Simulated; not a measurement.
# O8Zn2Ag4Ge2, PBE: a self-consistent calculation at fixed positions

Program: an electronic-structure code (development build), plane waves with its own PAW datasets. The cell is strained, with displaced atoms. It was generated, and needn't be a real material.

## Input

Lengths are in Å, energies in eV and positions fractional. Keys for the starting density, mixing and convergence are left out.

```yaml
crystal:
  lattice:
    - [7.215335, 0.057423, 0.027145]
    - [0.045203, 5.664571, 0.151775]
    - [0.04486, 0.149007, 5.727086]
  atoms:
    - { symbol: O, position: [0.275067, 0.764403, 0.320144] }
    - { symbol: O, position: [0.771592, 0.233779, 0.814623] }
    - { symbol: Zn, position: [0.012039, 0.193862, 0.024126] }
    - { symbol: Zn, position: [0.512297, 0.822622, 0.510552] }
    - { symbol: O, position: [0.722539, 0.655755, 0.425251] }
    - { symbol: O, position: [0.246288, 0.349075, 0.927912] }
    - { symbol: O, position: [0.52688, 0.099969, 0.369546] }
    - { symbol: O, position: [0.027739, 0.899732, 0.899712] }
    - { symbol: Ag, position: [0.753045, 0.691911, 0.008186] }
    - { symbol: Ag, position: [0.253029, 0.280023, 0.500929] }
    - { symbol: Ge, position: [0.263586, 0.6767, 0.014392] }
    - { symbol: Ge, position: [0.756635, 0.316726, 0.509884] }
    - { symbol: O, position: [0.928206, 0.169227, 0.330224] }
    - { symbol: O, position: [0.429549, 0.841823, 0.840416] }
    - { symbol: Ag, position: [0.507659, 0.187854, 0.028933] }
    - { symbol: Ag, position: [0.996376, 0.804965, 0.513057] }
kpoints:
  mp_grid: { grid: [3, 3, 3], shift: [0.0, 0.5, 0.0] }
magnetization:
  spin_polarized: false
scf:
  occupations: { method: fermi_dirac }
  lower_state_search: "off"
hamiltonian:
  pseudopotentials: { kind: paw }
  xc: pbe
basis:
  ecutwfc: 420
```

## Result

- Free energy: -50121.2764 eV per cell, -3132.5798 eV per atom (its zero depends on the PAW datasets)
- Energy extrapolated to zero smearing: -50121.2469 eV per cell
- Valence electrons: 176
- k-points at the start of the run: 14
- Spin: not polarised

Electrons near each atom are the smooth valence density's integral over a sphere (radii in Å: O 0.95, Zn 1.40, Ag 1.40, Ge 1.40). The spheres may overlap, only waves up to 11 Å⁻¹ are summed, and the values aren't ionic charges.

| Atom | Electrons |
|---|---|
| O 1 | 5.60 |
| O 2 | 5.63 |
| Zn 3 | 12.02 |
| Zn 4 | 12.36 |
| O 5 | 5.63 |
| O 6 | 5.60 |
| O 7 | 5.69 |
| O 8 | 5.58 |
| Ag 9 | 17.81 |
| Ag 10 | 17.81 |
| Ge 11 | 13.60 |
| Ge 12 | 13.61 |
| O 13 | 5.69 |
| O 14 | 5.66 |
| Ag 15 | 18.19 |
| Ag 16 | 17.99 |

Long-wave Fourier components of the smooth valence density, as the integral over the cell of the density times exp(-iG·r), in electrons:

| h k l | d, Å | Re | Im |
|---|---|---|---|
| 1 0 0 | 7.214 | -1.52 | 1.23 |
| 0 0 1 | 5.721 | 0.54 | -4.62 |
| 0 1 0 | 5.658 | 10.5 | -1.19 |
| 1 0 1 | 4.507 | -8.26 | 1.39 |
| 1 1 0 | 4.486 | -4.86 | 4.13 |
| 1 0 -1 | 4.459 | -6.93 | -3.88 |
| 1 -1 0 | 4.419 | 2.33 | -7.40 |
| 0 1 1 | 4.133 | -4.42 | -0.29 |
| 0 1 -1 | 3.921 | -0.80 | 1.19 |
| 1 1 1 | 3.616 | 2.07 | 5.52 |
| 2 0 0 | 3.607 | -6.09 | 5.52 |
| 1 -1 -1 | 3.557 | -0.35 | 2.65 |
| 1 1 -1 | 3.450 | 1.77 | 1.67 |
| 1 -1 1 | 3.441 | -1.12 | 5.57 |

This state isn't known to be the ground state.
